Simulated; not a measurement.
# AlC4O4, a composed functional: a self-consistent calculation at fixed positions

Program: an electronic-structure code (development build), plane waves with its own PAW datasets. The system is an isolated atom, molecule or cluster in a periodic box.

## Input

Lengths are in Å, energies in eV and positions fractional. Keys for the starting density, mixing and convergence are left out.

```yaml
crystal:
  lattice:
    - [14.457038, 0.0, 0.0]
    - [0.0, 14.457038, 0.0]
    - [0.0, 0.0, 14.457038]
  atoms:
    - { symbol: Al, position: [0.5, 0.5, 0.5], spin: 1.0 }
    - { symbol: C, position: [0.62438378, 0.5, 0.5], spin: 0.0 }
    - { symbol: O, position: [0.703929812, 0.5, 0.5], spin: 0.0 }
    - { symbol: C, position: [0.5, 0.62438378, 0.5], spin: 0.0 }
    - { symbol: O, position: [0.5, 0.703929812, 0.5], spin: 0.0 }
    - { symbol: C, position: [0.37561622, 0.5, 0.5], spin: 0.0 }
    - { symbol: O, position: [0.296070188, 0.5, 0.5], spin: 0.0 }
    - { symbol: C, position: [0.5, 0.37561622, 0.5], spin: 0.0 }
    - { symbol: O, position: [0.5, 0.296070188, 0.5], spin: 0.0 }
kpoints:
  mp_grid: { grid: [1, 1, 1], shift: [0.0, 0.0, 0.0] }
magnetization:
  spin_polarized: true
scf:
  occupations: { method: fermi_dirac }
hamiltonian:
  pseudopotentials: { kind: paw }
  xc: { exchange: slater, correlation: pbe }
basis:
  ecutwfc: 420
```

## Result

- Free energy: -3628.6054 eV per cell, -403.1784 eV per atom (its zero depends on the PAW datasets)
- Energy extrapolated to zero smearing: -3628.5356 eV per cell
- Valence electrons: 43
- k-points at the start of the run: 1
- Spin: collinear, with every site's spin moment under 0.01 μB

Electrons near each atom are the smooth valence density's integral over a sphere (radii in Å: Al 1.40, C 1.06, O 0.95). The spheres may overlap, only waves up to 11 Å⁻¹ are summed, and the values aren't ionic charges.

| Atom | Electrons |
|---|---|
| Al 1 | 4.08 |
| C 2 | 4.90 |
| O 3 | 5.95 |
| C 4 | 4.90 |
| O 5 | 5.95 |
| C 6 | 4.90 |
| O 7 | 5.95 |
| C 8 | 4.90 |
| O 9 | 5.95 |

Long-wave Fourier components of the smooth valence density, as its integral over the cell times exp(-iG·r), in electrons:

| h k l | d, Å | Re | Im |
|---|---|---|---|
| 0 0 1 | 14.457 | -42.0 | 0.00 |
| 0 1 0 | 14.457 | -31.2 | 0.00 |
| 1 0 0 | 14.457 | -31.2 | 0.00 |
| 0 1 1 | 10.223 | 30.5 | 0.00 |
| 0 1 -1 | 10.223 | 30.5 | 0.00 |
| 1 0 1 | 10.223 | 30.5 | 0.00 |
| 1 0 -1 | 10.223 | 30.5 | 0.00 |
| 1 1 0 | 10.223 | 19.9 | 0.00 |
| 1 -1 0 | 10.223 | 19.9 | 0.00 |
| 1 1 1 | 8.347 | -19.3 | 0.00 |
| 1 1 -1 | 8.347 | -19.3 | 0.00 |
| 1 -1 1 | 8.347 | -19.3 | 0.00 |
| 1 -1 -1 | 8.347 | -19.3 | 0.00 |
| 0 0 2 | 7.229 | 39.3 | 0.00 |

This state isn't known to be the ground state.
